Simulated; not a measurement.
# H6Cs2BeTi, PBE: a self-consistent calculation at fixed positions

Program: an electronic-structure code (development build), plane waves with its own PAW datasets. The cell is a crystal's, with a point defect. It was generated, and needn't be a real material.

## Input

Lengths are in Å, energies in eV and positions fractional. Keys for the starting density, mixing and convergence are left out.

```yaml
crystal:
  lattice:
    - [5.350937, 0.026013, -0.220867]
    - [0.030295, 6.168855, 0.079998]
    - [-2.864367, 0.088218, 7.839141]
  atoms:
    - { symbol: H, position: [0.913677, 0.25406, 0.640037] }
    - { symbol: H, position: [0.094545, 0.74598, 0.359688] }
    - { symbol: Cs, position: [0.186524, 0.750208, 0.775164] }
    - { symbol: Cs, position: [0.816964, 0.25104, 0.228277] }
    - { symbol: H, position: [0.697597, 0.451039, 0.829432] }
    - { symbol: H, position: [0.304846, 0.954269, 0.17251] }
    - { symbol: H, position: [0.3021, 0.543415, 0.172357] }
    - { symbol: H, position: [0.695344, 0.046482, 0.831271] }
    - { symbol: Be, position: [0.754347, 0.252341, 0.753688] }
    - { symbol: Ti, position: [0.239163, 0.745683, 0.242312] }
kpoints:
  mp_grid: { grid: [4, 3, 3], shift: [0.0, 0.5, 0.0] }
magnetization:
  spin_polarized: false
scf:
  occupations: { method: cold, width: 0.0104 }
  lower_state_search: "off"
hamiltonian:
  pseudopotentials: { kind: paw }
  xc: pbe
total_charge: -2
basis:
  ecutwfc: 420
```

## Result

- Free energy: -14019.1717 eV per cell, -1401.9172 eV per atom (its zero depends on the PAW datasets)
- Energy extrapolated to zero smearing: -14019.1717 eV per cell
- Valence electrons: 40
- k-points at the start of the run: 19
- Spin: not polarised

Electrons near each atom are the smooth valence density's integral over a sphere (radii in Å: H 0.66, Cs 1.40, Be 1.31, Ti 1.40). The spheres may overlap, only waves up to 11 Å⁻¹ are summed, and the values aren't ionic charges.

| Atom | Electrons |
|---|---|
| H 1 | 0.66 |
| H 2 | 0.81 |
| Cs 3 | 6.73 |
| Cs 4 | 6.73 |
| H 5 | 0.67 |
| H 6 | 0.79 |
| H 7 | 0.80 |
| H 8 | 0.66 |
| Be 9 | 2.05 |
| Ti 10 | 11.57 |

Long-wave Fourier components of the smooth valence density, as its integral over the cell times exp(-iG·r), in electrons:

| h k l | d, Å | Re | Im |
|---|---|---|---|
| 0 0 1 | 7.712 | 3.29 | -9.34 |
| 0 1 0 | 6.167 | -0.39 | 8.89 |
| 1 0 -1 | 5.155 | 3.61 | 0.27 |
| 1 0 0 | 4.949 | 5.46 | -8.37 |
| 0 1 1 | 4.880 | 2.27 | 0.88 |
| 0 1 -1 | 4.755 | -2.31 | 0.30 |
| 1 1 -1 | 3.959 | 3.34 | 7.61 |
| 1 -1 -1 | 3.952 | -3.83 | -7.63 |
| 1 1 0 | 3.896 | 19.5 | 0.67 |
| 0 0 2 | 3.856 | -20.2 | -0.68 |
| 1 0 -2 | 3.833 | -3.22 | 7.59 |
| 1 -1 0 | 3.825 | -19.4 | -0.28 |
| 1 0 1 | 3.589 | -6.11 | -0.87 |
| 0 1 2 | 3.309 | -1.79 | -6.98 |

This state isn't known to be the ground state.
